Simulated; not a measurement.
# As2Ag, a composed functional: a self-consistent calculation at fixed positions

Program: an electronic-structure code (development build), plane waves with its own PAW datasets. The cell is a known structure type with other elements put in, then strained and with its atoms displaced. It was generated, and needn't be a real material.

## Input

Lengths are in Å, energies in eV and positions fractional. Keys for the starting density, mixing and convergence are left out.

```yaml
crystal:
  lattice:
    - [3.809555, 0.007211, -0.019453]
    - [-1.898532, 3.185807, 0.005865]
    - [-0.02101, -0.004816, 4.167827]
  atoms:
    - { symbol: As, position: [0.305245, 0.623686, 0.472372] }
    - { symbol: As, position: [0.716638, 0.356131, 0.471652] }
    - { symbol: Ag, position: [0.00323, 0.018375, 0.996573] }
kpoints:
  mp_grid: { grid: [3, 4, 3], shift: [0, 0, 0] }
magnetization:
  spin_polarized: false
scf:
  occupations: { method: cold, width: 0.1168 }
hamiltonian:
  pseudopotentials: { kind: paw }
  xc:
    exchange: pbe
    correlation: pbe
    exx: [{ coeff: 0.273, omega: 0.861 }, { coeff: 0.073 }]
basis:
  ecutwfc: 420
```

## Result

The hybrid ran on the mesh above. Its free energy and density were then corrected to a 6×6×4 mesh, by adding the change that a PBE run showed between the two meshes.

- Free energy: -17302.9007 eV per cell, -5767.6336 eV per atom (its zero depends on the PAW datasets)
- Valence electrons: 49
- k-points at the start of the run: 19
- Spin: not polarised

Electrons near each atom are the smooth valence density's integral over a sphere (radii in Å: As 1.40, Ag 1.40). The spheres may overlap, only waves up to 11 Å⁻¹ are summed, and the values aren't ionic charges.

| Atom | Electrons |
|---|---|
| As 1 | 15.04 |
| As 2 | 15.03 |
| Ag 3 | 18.09 |

Long-wave Fourier components of the smooth valence density, as its integral over the cell times exp(-iG·r), in electrons:

| h k l | d, Å | Re | Im |
|---|---|---|---|
| 0 0 1 | 4.168 | -8.24 | -3.84 |
| 1 0 0 | 3.276 | 7.62 | 0.13 |
| 1 -1 0 | 3.265 | 2.13 | 2.77 |
| 0 1 0 | 3.189 | -0.79 | -2.41 |
| 1 0 -1 | 2.588 | 16.0 | -1.64 |
| 1 -1 -1 | 2.580 | 20.4 | -2.09 |
| 1 0 1 | 2.563 | 16.0 | 0.53 |
| 1 -1 1 | 2.561 | 20.6 | 1.71 |
| 0 1 -1 | 2.536 | 22.8 | -2.84 |
| 0 1 1 | 2.530 | 22.4 | 1.76 |
| 0 0 2 | 2.084 | 22.9 | 5.51 |
| 2 -1 0 | 1.905 | 20.6 | -2.01 |
| 1 1 0 | 1.860 | 19.4 | -1.09 |
| 1 -2 0 | 1.854 | 20.1 | -0.96 |

This state isn't known to be the ground state.
